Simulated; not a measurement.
# Dy4Cr4In2, PBEsol: a self-consistent calculation at fixed positions

Program: an electronic-structure code (development build), plane waves with its own PAW datasets. The cell is a known structure type with other elements put in, at an estimated volume. It was generated, and needn't be a real material.

## Input

Lengths are in Å, energies in eV and positions fractional. Keys for the starting density, mixing and convergence are left out.

```yaml
crystal:
  lattice:
    - [0.0, 5.76530866, 0.0]
    - [5.00917904, -2.88265433, 0.0]
    - [1.87657718, 0.0, -7.70972218]
  atoms:
    - { symbol: Dy, position: [0.49104, 0.70288, 0.64786] }
    - { symbol: Dy, position: [0.78816, 0.29712, 0.85214] }
    - { symbol: Dy, position: [0.50896, 0.29712, 0.35214] }
    - { symbol: Dy, position: [0.21184, 0.70288, 0.14786] }
    - { symbol: Cr, position: [0.2688, 0.26626, 0.99699] }
    - { symbol: Cr, position: [0.00254, 0.73374, 0.50301] }
    - { symbol: Cr, position: [0.7312, 0.73374, 0.00301] }
    - { symbol: Cr, position: [0.99746, 0.26626, 0.49699] }
    - { symbol: In, position: [0.1345, 0.0, 0.75] }
    - { symbol: In, position: [0.8655, 0.0, 0.25] }
kpoints:
  mp_grid: { grid: [4, 4, 3], shift: [0.0, 0.0, 0.5] }
magnetization:
  spin_polarized: false
scf:
  occupations: { method: fermi_dirac }
  lower_state_search: "off"
hamiltonian:
  pseudopotentials: { kind: paw }
  xc: pbesol
basis:
  ecutwfc: 420
```

## Result

- Free energy: -66414.7749 eV per cell, -6641.4775 eV per atom (its zero depends on the PAW datasets)
- Energy extrapolated to zero smearing: -66413.2010 eV per cell
- Valence electrons: 162
- k-points at the start of the run: 17
- Spin: not polarised

Electrons near each atom are the smooth valence density's integral over a sphere (radii in Å: Dy 1.40, Cr 1.40, In 1.40). The spheres may overlap, only waves up to 11 Å⁻¹ are summed, and the values aren't ionic charges.

| Atom | Electrons |
|---|---|
| Dy 1 | 17.90 |
| Dy 2 | 17.90 |
| Dy 3 | 17.90 |
| Dy 4 | 17.90 |
| Cr 5 | 13.26 |
| Cr 6 | 13.26 |
| Cr 7 | 13.26 |
| Cr 8 | 13.26 |
| In 9 | 11.76 |
| In 10 | 11.76 |

Long-wave Fourier components of the smooth valence density, as its integral over the cell times exp(-iG·r), in electrons:

| h k l | d, Å | Re | Im |
|---|---|---|---|
| 1 0 0 | 4.960 | 9.87 | 0.00 |
| 1 -1 0 | 4.960 | 9.87 | 0.00 |
| 0 1 0 | 4.867 | -3.31 | 0.00 |
| 1 0 1 | 4.421 | -10.3 | 0.00 |
| 1 -1 -1 | 4.421 | 10.3 | 0.00 |
| 1 0 -1 | 3.960 | 5.10 | 0.00 |
| 1 -1 1 | 3.960 | -5.10 | 0.00 |
| 0 0 2 | 3.855 | 8.29 | 0.00 |
| 0 1 2 | 3.444 | 35.9 | 0.00 |
| 1 0 2 | 3.239 | -13.2 | 0.00 |
| 1 -1 -2 | 3.239 | -13.2 | 0.00 |
| 2 -1 0 | 2.883 | -15.7 | 0.00 |
| 1 0 -2 | 2.880 | 35.1 | 0.00 |
| 1 -1 2 | 2.880 | 35.1 | 0.00 |

This state isn't known to be the ground state.
